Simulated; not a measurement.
# Pb2Sb2O4Cl2, RPBE: a self-consistent calculation at fixed positions

Program: an electronic-structure code (development build), plane waves with its own PAW datasets. The cell is strained, with displaced atoms. It was generated, and needn't be a real material.

## Input

Lengths are in Å, energies in eV and positions fractional. Keys for the starting density, mixing and convergence are left out.

```yaml
crystal:
  lattice:
    - [5.574585, 0.004549, 0.153869]
    - [2.782322, -6.201951, 0.039996]
    - [-0.149612, -0.032869, -5.491324]
  atoms:
    - { symbol: Pb, position: [0.375305, 0.221129, 0.742085] }
    - { symbol: Pb, position: [0.620146, 0.749271, 0.243678] }
    - { symbol: Sb, position: [0.068755, 0.840482, 0.748147] }
    - { symbol: Sb, position: [0.927853, 0.153207, 0.254633] }
    - { symbol: O, position: [0.202942, 0.011772, 0.001742] }
    - { symbol: O, position: [0.793271, 0.007907, 0.502646] }
    - { symbol: O, position: [0.772128, 0.000795, 0.016884] }
    - { symbol: O, position: [0.226635, 0.991685, 0.505788] }
    - { symbol: Cl, position: [0.738678, 0.519433, 0.749858] }
    - { symbol: Cl, position: [0.238146, 0.485864, 0.237882] }
kpoints:
  mp_grid: { grid: [4, 3, 4], shift: [0.0, 0.0, 0.0] }
magnetization:
  spin_polarized: false
scf:
  occupations: { method: cold, width: 0.0354 }
  lower_state_search: "off"
hamiltonian:
  pseudopotentials: { kind: paw }
  xc: rpbe
basis:
  ecutwfc: 420
```

## Result

- Free energy: -41275.1277 eV per cell, -4127.5128 eV per atom (its zero depends on the PAW datasets)
- Energy extrapolated to zero smearing: -41275.1277 eV per cell
- Valence electrons: 96
- k-points at the start of the run: 26
- Spin: not polarised

Electrons near each atom are the smooth valence density's integral over a sphere (radii in Å: Pb 1.40, Sb 1.40, O 0.95, Cl 1.28). The spheres may overlap, only waves up to 11 Å⁻¹ are summed, and the values aren't ionic charges.

| Atom | Electrons |
|---|---|
| Pb 1 | 11.81 |
| Pb 2 | 11.76 |
| Sb 3 | 13.28 |
| Sb 4 | 13.43 |
| O 5 | 5.73 |
| O 6 | 5.78 |
| O 7 | 5.71 |
| O 8 | 5.74 |
| Cl 9 | 6.21 |
| Cl 10 | 6.21 |

Long-wave Fourier components of the smooth valence density, as its integral over the cell times exp(-iG·r), in electrons:

| h k l | d, Å | Re | Im |
|---|---|---|---|
| 0 1 0 | 6.204 | 26.7 | 0.20 |
| 0 0 1 | 5.485 | -0.18 | -0.35 |
| 1 0 0 | 5.082 | 10.7 | 0.05 |
| 1 1 0 | 5.078 | 7.87 | -1.26 |
| 0 1 1 | 4.134 | -0.80 | 1.63 |
| 0 1 -1 | 4.085 | -0.61 | -0.53 |
| 1 0 -1 | 3.834 | -13.2 | 0.85 |
| 1 1 -1 | 3.813 | 11.8 | 1.24 |
| 1 1 1 | 3.645 | -13.6 | -0.93 |
| 1 0 1 | 3.630 | 12.5 | -0.04 |
| 1 -1 0 | 3.322 | 17.5 | -0.57 |
| 1 2 0 | 3.318 | 16.1 | 1.83 |
| 0 2 0 | 3.102 | 3.58 | -4.01 |
| 1 -1 -1 | 2.896 | -34.5 | 1.34 |

This state isn't known to be the ground state.
